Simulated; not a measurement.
# PrO3Co, PBE with spin-orbit coupling: a self-consistent calculation at fixed positions

Program: an electronic-structure code (development build), plane waves with its own PAW datasets. The cell is strained, with displaced atoms. It was generated, and needn't be a real material.

## Input

Lengths are in Å, energies in eV and positions fractional. Keys for the starting density, mixing and convergence are left out.

```yaml
crystal:
  lattice:
    - [3.697042, 0.006082, 0.007245]
    - [0.006082, 3.670082, 0.003591]
    - [0.007245, 0.003591, 3.69894]
  atoms:
    - { symbol: Pr, position: [0.981496, 0.012435, 0.992085], spin: 2, spin_axis: [1.0, 0.00165, 0.00196] }
    - { symbol: O, position: [0.518589, 0.494218, 0.971804] }
    - { symbol: O, position: [0.969684, 0.522478, 0.435552] }
    - { symbol: O, position: [0.521229, 0.993524, 0.47779] }
    - { symbol: Co, position: [0.459073, 0.453082, 0.495017], spin: 3, spin_axis: [1.0, 0.00165, 0.00196] }
kpoints:
  mp_grid: { grid: [5, 5, 5], shift: [0.0, 0.0, 0.5] }
magnetization:
  noncollinear: true
  spin_orbit: true
scf:
  occupations: { method: gaussian, width: 0.1456 }
hamiltonian:
  pseudopotentials: { kind: paw_fr }
  xc: pbe
basis:
  ecutwfc: 420
```

## Result

- Free energy: -13772.2735 eV per cell, -2754.4547 eV per atom (its zero depends on the PAW datasets)
- Energy extrapolated to zero smearing: -13772.2480 eV per cell
- Valence electrons: 48
- k-points at the start of the run: 125
- Spin: spinor wavefunctions
- Total spin moment of the cell: about (0.1, 1.6, -0.1) μB

Electrons near each atom are the smooth valence density's integral over a sphere (radii in Å: Pr 1.40, O 0.95, Co 1.39). The spheres may overlap, only waves up to 11 Å⁻¹ are summed, and the values aren't ionic charges. The spin moments are the program's own, under a smooth weight round each atom that overlaps its neighbours', so an atom can show some of a neighbour's spin and they needn't add up to the total.

| Atom | Electrons | Spin moment (x, y, z), μB |
|---|---|---|
| Pr 1 | 10.46 | 0.05, 1.56, -0.12 |
| O 2 | 5.77 | 0.00, -0.01, 0.00 |
| O 3 | 5.76 | 0.00, -0.01, 0.00 |
| O 4 | 5.81 | 0.00, -0.02, 0.00 |
| Co 5 | 18.73 | 0.00, -0.08, 0.01 |

Long-wave Fourier components of the smooth valence density, as the integral over the cell of the density times exp(-iG·r), in electrons:

| h k l | d, Å | Re | Im |
|---|---|---|---|
| 0 0 1 | 3.699 | -11.0 | -1.86 |
| 1 0 0 | 3.697 | -11.0 | -0.44 |
| 0 1 0 | 3.670 | -10.8 | -3.81 |
| 1 0 1 | 2.620 | 12.2 | 1.55 |
| 1 0 -1 | 2.610 | 11.8 | 3.89 |
| 1 1 0 | 2.609 | 10.3 | 6.14 |
| 0 1 1 | 2.608 | 11.4 | 3.05 |
| 0 1 -1 | 2.603 | 11.0 | 1.33 |
| 1 -1 0 | 2.600 | 12.1 | -0.79 |
| 1 1 1 | 2.136 | 4.06 | -3.44 |
| 1 -1 1 | 2.129 | 1.74 | 2.97 |
| 1 1 -1 | 2.128 | 3.64 | -7.87 |
| 1 -1 -1 | 2.126 | 2.32 | -1.25 |
| 0 0 2 | 1.849 | 17.7 | 4.35 |

This state isn't known to be the ground state. An open f shell has many self-consistent states, and a run often ends in a higher one.
